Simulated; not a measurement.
# Pb4Te4Pd6, PBE: a self-consistent calculation at fixed positions

Program: an electronic-structure code (development build), plane waves with its own PAW datasets. The cell is disordered. It was generated, and needn't be a real material.

## Input

Lengths are in Å, energies in eV and positions fractional. Keys for the starting density, mixing and convergence are left out.

```yaml
crystal:
  lattice:
    - [6.504297, 1.13554, 1.330778]
    - [0.331821, 7.015692, -0.649517]
    - [0.907846, -0.25342, 7.931181]
  atoms:
    - { symbol: Pb, position: [0.978469, 0.160569, 0.138673] }
    - { symbol: Pb, position: [0.691135, 0.483914, 0.570239] }
    - { symbol: Pb, position: [0.44345, 0.810803, 0.445184] }
    - { symbol: Pb, position: [0.185609, 0.552714, 0.774521] }
    - { symbol: Te, position: [0.19437, 0.224896, 0.497327] }
    - { symbol: Te, position: [0.716263, 0.735819, 0.884515] }
    - { symbol: Te, position: [0.522635, 0.389552, 0.280212] }
    - { symbol: Te, position: [0.01042, 0.962527, 0.718486] }
    - { symbol: Pd, position: [0.37852, 0.028894, 0.82015] }
    - { symbol: Pd, position: [0.876028, 0.595688, 0.161451] }
    - { symbol: Pd, position: [0.082431, 0.627945, 0.436066] }
    - { symbol: Pd, position: [0.752797, 0.048813, 0.482501] }
    - { symbol: Pd, position: [0.277906, 0.781043, 0.117992] }
    - { symbol: Pd, position: [0.687661, 0.327391, 0.896111] }
kpoints:
  mp_grid: { grid: [3, 3, 3], shift: [0.0, 0.0, 0.0] }
magnetization:
  spin_polarized: false
scf:
  occupations: { method: fermi_dirac }
  lower_state_search: "off"
hamiltonian:
  pseudopotentials: { kind: paw }
  xc: pbe
basis:
  ecutwfc: 420
```

## Result

- Free energy: -117379.9763 eV per cell, -8384.2840 eV per atom (its zero depends on the PAW datasets)
- Energy extrapolated to zero smearing: -117379.8670 eV per cell
- Valence electrons: 228
- k-points at the start of the run: 14
- Spin: not polarised

Electrons near each atom are the smooth valence density's integral over a sphere (radii in Å: Pb 1.40, Te 1.40, Pd 1.40). The spheres may overlap, only waves up to 11 Å⁻¹ are summed, and the values aren't ionic charges.

| Atom | Electrons |
|---|---|
| Pb 1 | 11.94 |
| Pb 2 | 12.09 |
| Pb 3 | 12.07 |
| Pb 4 | 11.99 |
| Te 5 | 14.12 |
| Te 6 | 14.09 |
| Te 7 | 14.12 |
| Te 8 | 14.13 |
| Pd 9 | 17.05 |
| Pd 10 | 17.08 |
| Pd 11 | 17.17 |
| Pd 12 | 17.05 |
| Pd 13 | 17.03 |
| Pd 14 | 17.07 |

Long-wave Fourier components of the smooth valence density, as its integral over the cell times exp(-iG·r), in electrons:

| h k l | d, Å | Re | Im |
|---|---|---|---|
| 0 0 1 | 7.481 | -12.6 | 4.54 |
| 0 1 0 | 6.794 | -6.29 | 12.9 |
| 1 0 0 | 6.231 | 8.06 | 6.61 |
| 1 0 1 | 5.835 | -5.75 | 3.32 |
| 0 1 -1 | 5.580 | -9.44 | -13.9 |
| 1 1 0 | 5.276 | 13.9 | -8.15 |
| 0 1 1 | 4.615 | 1.91 | 28.1 |
| 1 1 1 | 4.615 | 5.76 | -29.0 |
| 1 -1 1 | 4.260 | -2.23 | -12.3 |
| 1 0 -1 | 4.157 | -2.34 | 12.6 |
| 1 -1 0 | 4.120 | -16.2 | -21.7 |
| 1 1 -1 | 4.061 | 4.42 | -12.7 |
| 1 0 2 | 3.815 | -8.12 | -18.4 |
| 0 0 2 | 3.741 | 7.26 | 14.2 |

This state isn't known to be the ground state.
